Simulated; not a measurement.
# LaNi5, PBE: a self-consistent calculation at fixed positions

Program: an electronic-structure code (development build), plane waves with its own PAW datasets. The cell is disordered. It was generated, and needn't be a real material.

## Input

Lengths are in Å, energies in eV and positions fractional. Keys for the starting density, mixing and convergence are left out.

```yaml
crystal:
  lattice:
    - [4.79979, 0.369736, 0.751594]
    - [0.653059, 4.822976, 0.574102]
    - [0.411076, -1.239316, 3.960423]
  atoms:
    - { symbol: La, position: [0.31365, 0.462928, 0.050489] }
    - { symbol: Ni, position: [0.859976, 0.190097, 0.11414] }
    - { symbol: Ni, position: [0.833316, 0.891028, 0.485253] }
    - { symbol: Ni, position: [0.770268, 0.720067, 0.967648] }
    - { symbol: Ni, position: [0.025322, 0.273804, 0.587879] }
    - { symbol: Ni, position: [0.360144, 0.8516, 0.594899] }
kpoints:
  mp_grid: { grid: [4, 4, 5], shift: [0.0, 0.5, 0.5] }
magnetization:
  spin_polarized: true
  magnetic_field: 13.77
scf:
  occupations: { method: fermi_dirac }
hamiltonian:
  pseudopotentials: { kind: paw }
  xc: pbe
basis:
  ecutwfc: 420
```

## Result

- Free energy: -35447.6743 eV per cell, -5907.9457 eV per atom (its zero depends on the PAW datasets)
- Energy extrapolated to zero smearing: -35447.5364 eV per cell
- Valence electrons: 101
- k-points at the start of the run: 40
- Spin: collinear
- Total spin moment of the cell: about 0.1 μB

Electrons near each atom are the smooth valence density's integral over a sphere (radii in Å: La 1.40, Ni 1.38). The spheres may overlap, only waves up to 11 Å⁻¹ are summed, and the values aren't ionic charges. The spin moments are the program's own, from other spheres that don't overlap.

| Atom | Electrons | Spin moment, μB |
|---|---|---|
| La 1 | 8.40 | 0.00 |
| Ni 2 | 17.77 | 0.03 |
| Ni 3 | 17.91 | 0.03 |
| Ni 4 | 17.80 | 0.03 |
| Ni 5 | 17.92 | 0.03 |
| Ni 6 | 17.58 | 0.03 |

Long-wave Fourier components of the smooth valence density, as its integral over the cell times exp(-iG·r), in electrons:

| h k l | d, Å | Re | Im |
|---|---|---|---|
| 0 1 0 | 4.649 | 15.5 | 6.33 |
| 1 0 0 | 4.573 | 22.9 | 20.6 |
| 0 0 1 | 3.959 | -8.65 | 6.28 |
| 1 1 0 | 3.820 | -3.18 | -14.1 |
| 1 0 1 | 3.495 | 6.81 | 13.4 |
| 0 1 -1 | 3.426 | -9.45 | -3.97 |
| 1 -1 0 | 2.891 | 7.69 | 29.4 |
| 1 1 1 | 2.801 | 13.5 | -3.42 |
| 1 -1 1 | 2.786 | 10.3 | -11.4 |
| 0 1 1 | 2.722 | -25.7 | -3.44 |
| 1 1 -1 | 2.700 | -13.2 | 18.4 |
| 1 0 -1 | 2.660 | -14.3 | 19.1 |
| 1 2 0 | 2.346 | -4.76 | -17.1 |
| 0 2 0 | 2.325 | -29.6 | 14.8 |

This state isn't known to be the ground state.
